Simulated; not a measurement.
# Sb2Tb4, revPBE +U: a self-consistent calculation at fixed positions

Program: an electronic-structure code (development build), plane waves with its own PAW datasets. The cell is a known structure type with other elements put in, at an estimated volume. It was generated, and needn't be a real material.

## Input

Lengths are in Å, energies in eV and positions fractional. Keys for the starting density, mixing and convergence are left out.

```yaml
crystal:
  lattice:
    - [5.355182, 0.0, 0.0]
    - [-2.677591, 4.637728, 0.0]
    - [0.0, 0.0, 6.703969]
  atoms:
    - { symbol: Sb, position: [0.3333, 0.6667, 0.25] }
    - { symbol: Sb, position: [0.6666, 0.3333, 0.75] }
    - { symbol: Tb, position: [0.3333, 0.6667, 0.75], spin: 6.0 }
    - { symbol: Tb, position: [0.6666, 0.3333, 0.25], spin: 6.0 }
    - { symbol: Tb, position: [0.0, 0.0, 0.0], spin: 6.0 }
    - { symbol: Tb, position: [0.0, 0.0, 0.5], spin: 6.0 }
kpoints:
  mp_grid: { grid: [4, 4, 3], shift: [0.0, 0.0, 0.0] }
magnetization:
  spin_polarized: true
  magnetic_field: 7.0
scf:
  occupations: { method: fermi_dirac, width: 0.0425 }
hamiltonian:
  pseudopotentials: { kind: paw }
  xc: revpbe
  hubbard:
    projectors: all-electron-ortho-atomic
    sites: [{ species: Tb, l: f, u_eff: 3.85 }]
basis:
  ecutwfc: 420
```

## Result

- Free energy: -52790.7165 eV per cell, -8798.4527 eV per atom (its zero depends on the PAW datasets)
- Energy extrapolated to zero smearing: -52790.6978 eV per cell
- Valence electrons: 106
- k-points at the start of the run: 26 (the crystal's symmetry wasn't imposed)
- Spin: collinear
- Total spin moment of the cell: about 26.9 μB

Electrons near each atom are the smooth valence density's integral over a sphere (radii in Å: Sb 1.40, Tb 1.40). The spheres may overlap, only waves up to 11 Å⁻¹ are summed, and the values aren't ionic charges. The spin moments are the program's own, from other spheres that don't overlap.

| Atom | Electrons | Spin moment, μB |
|---|---|---|
| Sb 1 | 13.18 | -0.07 |
| Sb 2 | 13.18 | -0.07 |
| Tb 3 | 16.78 | 6.30 |
| Tb 4 | 16.78 | 6.30 |
| Tb 5 | 16.76 | 6.49 |
| Tb 6 | 16.76 | 6.49 |

Long-wave Fourier components of the smooth valence density, as its integral over the cell times exp(-iG·r), in electrons:

| h k l | d, Å | Re | Im |
|---|---|---|---|
| 0 1 0 | 4.638 | 3.19 | 0.00 |
| 1 0 0 | 4.638 | 3.17 | -0.01 |
| 1 -1 0 | 4.638 | 3.17 | -0.01 |
| 0 1 1 | 3.814 | -5.00 | 0.00 |
| 0 1 -1 | 3.814 | 5.00 | 0.00 |
| 1 0 1 | 3.814 | 5.00 | 0.00 |
| 1 0 -1 | 3.814 | -5.00 | 0.00 |
| 1 -1 1 | 3.814 | -5.00 | 0.00 |
| 1 -1 -1 | 3.814 | 5.00 | 0.00 |
| 0 0 2 | 3.352 | -19.7 | 0.00 |
| 0 1 2 | 2.717 | 39.7 | 0.00 |
| 0 1 -2 | 2.717 | 39.7 | 0.00 |
| 1 0 2 | 2.717 | 39.7 | 0.01 |
| 1 0 -2 | 2.717 | 39.7 | 0.00 |

This state isn't known to be the ground state. An open f shell has many self-consistent states, and a run often ends in a higher one.
